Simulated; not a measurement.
# Cu4Ge2Mg2Se8, a composed functional: a self-consistent calculation at fixed positions

Program: an electronic-structure code (development build), plane waves with its own PAW datasets. The cell is a known structure type with other elements put in, then strained and with its atoms displaced. It was generated, and needn't be a real material.

## Input

Lengths are in Å, energies in eV and positions fractional. Keys for the starting density, mixing and convergence are left out.

```yaml
crystal:
  lattice:
    - [7.763906, -0.066364, -0.008462]
    - [-0.05658, 6.681283, 0.018332]
    - [-0.006913, 0.017568, 6.447245]
  atoms:
    - { symbol: Cu, position: [0.222774, 0.175157, 0.463011] }
    - { symbol: Cu, position: [0.283352, 0.824816, 0.975717] }
    - { symbol: Cu, position: [0.754711, 0.143555, 0.499026] }
    - { symbol: Cu, position: [0.740563, 0.841228, 0.997064] }
    - { symbol: Ge, position: [0.020773, 0.33926, 0.00475] }
    - { symbol: Ge, position: [0.472718, 0.646708, 0.473114] }
    - { symbol: Mg, position: [0.00577, 0.669076, 0.497732] }
    - { symbol: Mg, position: [0.515231, 0.352367, 0.003745] }
    - { symbol: Se, position: [0.227124, 0.165687, 0.104149] }
    - { symbol: Se, position: [0.308587, 0.821317, 0.59111] }
    - { symbol: Se, position: [0.785796, 0.16667, 0.105975] }
    - { symbol: Se, position: [0.733767, 0.819378, 0.610355] }
    - { symbol: Se, position: [0.982746, 0.31372, 0.656855] }
    - { symbol: Se, position: [0.505082, 0.683012, 0.138789] }
    - { symbol: Se, position: [0.99546, 0.62024, 0.09954] }
    - { symbol: Se, position: [0.526801, 0.363183, 0.566567] }
kpoints:
  mp_grid: { grid: [3, 3, 3], shift: [0.5, 0.5, 0.5] }
magnetization:
  spin_polarized: false
scf:
  occupations: { method: fermi_dirac }
  lower_state_search: "off"
hamiltonian:
  pseudopotentials: { kind: paw }
  xc: { exchange: rpw86, correlation: lyp }
basis:
  ecutwfc: 420
```

## Result

- Free energy: -83156.7601 eV per cell, -5197.2975 eV per atom (its zero depends on the PAW datasets)
- Energy extrapolated to zero smearing: -83156.7601 eV per cell
- Valence electrons: 252
- k-points at the start of the run: 14
- Spin: not polarised

Electrons near each atom are the smooth valence density's integral over a sphere (radii in Å: Cu 1.40, Ge 1.40, Mg 1.40, Se 1.40). The spheres may overlap, only waves up to 11 Å⁻¹ are summed, and the values aren't ionic charges.

| Atom | Electrons |
|---|---|
| Cu 1 | 18.52 |
| Cu 2 | 18.62 |
| Cu 3 | 18.78 |
| Cu 4 | 18.70 |
| Ge 5 | 14.19 |
| Ge 6 | 14.47 |
| Mg 7 | 9.07 |
| Mg 8 | 9.07 |
| Se 9 | 15.48 |
| Se 10 | 15.73 |
| Se 11 | 15.35 |
| Se 12 | 15.29 |
| Se 13 | 15.31 |
| Se 14 | 15.55 |
| Se 15 | 15.56 |
| Se 16 | 15.49 |

Long-wave Fourier components of the smooth valence density, as its integral over the cell times exp(-iG·r), in electrons:

| h k l | d, Å | Re | Im |
|---|---|---|---|
| 1 0 0 | 7.763 | -2.38 | 3.11 |
| 0 1 0 | 6.681 | 8.08 | 0.99 |
| 0 0 1 | 6.447 | -0.24 | -6.24 |
| 1 -1 0 | 5.107 | -1.50 | 31.7 |
| 1 1 0 | 5.022 | 1.73 | -23.8 |
| 1 0 -1 | 4.965 | 20.2 | -3.09 |
| 1 0 1 | 4.955 | 9.52 | 1.22 |
| 0 1 1 | 4.652 | -4.73 | 19.1 |
| 0 1 -1 | 4.627 | 3.70 | 16.0 |
| 1 -1 -1 | 4.014 | -7.07 | 11.9 |
| 1 -1 1 | 3.992 | -9.94 | -6.32 |
| 1 1 1 | 3.967 | -15.2 | -3.11 |
| 1 1 -1 | 3.956 | -16.4 | -6.42 |
| 2 0 0 | 3.881 | -21.5 | 5.29 |

This state isn't known to be the ground state.
